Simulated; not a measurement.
# YRu2Ge2, a composed functional: a self-consistent calculation at fixed positions

Program: an electronic-structure code (development build), plane waves with its own PAW datasets. The cell is strained, with displaced atoms. It was generated, and needn't be a real material.

## Input

Lengths are in Å, energies in eV and positions fractional. Keys for the starting density, mixing and convergence are left out.

```yaml
crystal:
  lattice:
    - [0.038173, 4.264391, -0.018911]
    - [4.21308, 0.038173, 0.031302]
    - [2.089187, 2.173297, -5.051129]
  atoms:
    - { symbol: "Y", position: [0.988984, 0.01722, 0.987704] }
    - { symbol: Ru, position: [0.747837, 0.251243, 0.487138] }
    - { symbol: Ru, position: [0.251659, 0.742372, 0.503206] }
    - { symbol: Ge, position: [0.387788, 0.37372, 0.234007] }
    - { symbol: Ge, position: [0.608494, 0.631414, 0.760386] }
kpoints:
  mp_grid: { grid: [5, 5, 4], shift: [0.0, 0.5, 0.5] }
magnetization:
  spin_polarized: false
scf:
  occupations: { method: fermi_dirac }
  lower_state_search: "off"
hamiltonian:
  pseudopotentials: { kind: paw }
  xc: { exchange: rpbe, correlation: lda }
basis:
  ecutwfc: 420
```

## Result

- Free energy: -24444.2582 eV per cell, -4888.8516 eV per atom (its zero depends on the PAW datasets)
- Energy extrapolated to zero smearing: -24444.1997 eV per cell
- Valence electrons: 71
- k-points at the start of the run: 50
- Spin: not polarised

Electrons near each atom are the smooth valence density's integral over a sphere (radii in Å: Y 1.40, Ru 1.40, Ge 1.40). The spheres may overlap, only waves up to 11 Å⁻¹ are summed, and the values aren't ionic charges.

| Atom | Electrons |
|---|---|
| Y 1 | 8.82 |
| Ru 2 | 15.30 |
| Ru 3 | 15.30 |
| Ge 4 | 13.45 |
| Ge 5 | 13.44 |

Long-wave Fourier components of the smooth valence density, as its integral over the cell times exp(-iG·r), in electrons:

| h k l | d, Å | Re | Im |
|---|---|---|---|
| 0 0 1 | 5.057 | -16.6 | -0.15 |
| 1 0 1 | 3.942 | -7.27 | 0.60 |
| 1 0 0 | 3.916 | -10.5 | 0.28 |
| 0 1 0 | 3.909 | -9.18 | -0.51 |
| 0 1 1 | 3.868 | -11.0 | -0.27 |
| 1 1 1 | 3.024 | 5.22 | -0.57 |
| 1 -1 0 | 2.970 | 4.99 | 1.82 |
| 1 0 2 | 2.656 | 14.2 | 1.43 |
| 0 1 -1 | 2.651 | 17.7 | -1.24 |
| 1 0 -1 | 2.633 | 14.0 | -0.08 |
| 0 1 2 | 2.613 | 15.6 | 0.49 |
| 1 1 0 | 2.600 | 22.4 | 0.20 |
| 1 1 2 | 2.591 | 22.6 | 1.92 |
| 1 -1 1 | 2.580 | 20.1 | 1.25 |

This state isn't known to be the ground state.
